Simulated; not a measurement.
# O8As4Rb4, PBE: a self-consistent calculation at fixed positions

Program: an electronic-structure code (development build), plane waves with its own PAW datasets. The cell is strained, with displaced atoms. It was generated, and needn't be a real material.

## Input

Lengths are in Å, energies in eV and positions fractional. Keys for the starting density, mixing and convergence are left out.

```yaml
crystal:
  lattice:
    - [7.126493, -0.02267, -0.016624]
    - [-0.024083, 7.613881, 0.002939]
    - [-0.012327, 0.002051, 5.302333]
  atoms:
    - { symbol: O, position: [0.259163, 0.068006, 0.26221] }
    - { symbol: O, position: [0.74122, 0.935568, 0.749796] }
    - { symbol: O, position: [0.270831, 0.458251, 0.739448] }
    - { symbol: O, position: [0.747692, 0.549325, 0.281241] }
    - { symbol: As, position: [0.142642, 0.870626, 0.244243] }
    - { symbol: As, position: [0.855955, 0.119979, 0.734049] }
    - { symbol: As, position: [0.136794, 0.649612, 0.735337] }
    - { symbol: As, position: [0.84884, 0.368522, 0.200844] }
    - { symbol: Rb, position: [0.383963, 0.371467, 0.260662] }
    - { symbol: Rb, position: [0.63753, 0.605031, 0.784784] }
    - { symbol: Rb, position: [0.369933, 0.104897, 0.770299] }
    - { symbol: Rb, position: [0.641866, 0.902941, 0.25948] }
    - { symbol: O, position: [0.278173, 0.753459, 0.998886] }
    - { symbol: O, position: [0.719451, 0.252742, 0.482752] }
    - { symbol: O, position: [0.712427, 0.233649, 0.004061] }
    - { symbol: O, position: [0.267322, 0.744449, 0.491277] }
kpoints:
  mp_grid: { grid: [3, 3, 4], shift: [0.0, 0.0, 0.5] }
magnetization:
  spin_polarized: false
scf:
  occupations: { method: fermi_dirac }
  lower_state_search: "off"
hamiltonian:
  pseudopotentials: { kind: paw }
  xc: pbe
basis:
  ecutwfc: 420
```

## Result

- Free energy: -37035.6544 eV per cell, -2314.7284 eV per atom (its zero depends on the PAW datasets)
- Energy extrapolated to zero smearing: -37035.6544 eV per cell
- Valence electrons: 144
- k-points at the start of the run: 18
- Spin: not polarised

Electrons near each atom are the smooth valence density's integral over a sphere (radii in Å: O 0.95, As 1.40, Rb 1.40). The spheres may overlap, only waves up to 11 Å⁻¹ are summed, and the values aren't ionic charges.

| Atom | Electrons |
|---|---|
| O 1 | 5.75 |
| O 2 | 5.84 |
| O 3 | 5.70 |
| O 4 | 5.84 |
| As 5 | 15.16 |
| As 6 | 15.17 |
| As 7 | 15.23 |
| As 8 | 15.63 |
| Rb 9 | 7.54 |
| Rb 10 | 7.52 |
| Rb 11 | 7.52 |
| Rb 12 | 7.52 |
| O 13 | 5.73 |
| O 14 | 5.67 |
| O 15 | 5.78 |
| O 16 | 5.81 |

Long-wave Fourier components of the smooth valence density, as the integral over the cell of the density times exp(-iG·r), in electrons:

| h k l | d, Å | Re | Im |
|---|---|---|---|
| 0 1 0 | 7.614 | 2.86 | 0.51 |
| 1 0 0 | 7.126 | 7.68 | 1.79 |
| 0 0 1 | 5.302 | 1.50 | -0.63 |
| 1 -1 0 | 5.219 | -29.7 | -4.67 |
| 1 1 0 | 5.186 | 32.0 | 3.17 |
| 0 1 1 | 4.353 | -4.74 | -1.68 |
| 0 1 -1 | 4.350 | 2.88 | -2.35 |
| 1 0 -1 | 4.263 | -0.85 | 1.65 |
| 1 0 1 | 4.245 | 0.12 | 3.46 |
| 0 2 0 | 3.807 | -4.68 | -1.02 |
| 1 -1 -1 | 3.727 | 28.1 | -2.40 |
| 1 1 -1 | 3.713 | 29.3 | -5.23 |
| 1 -1 1 | 3.712 | -32.5 | -0.68 |
| 1 1 1 | 3.702 | -30.0 | -4.89 |

This state isn't known to be the ground state.
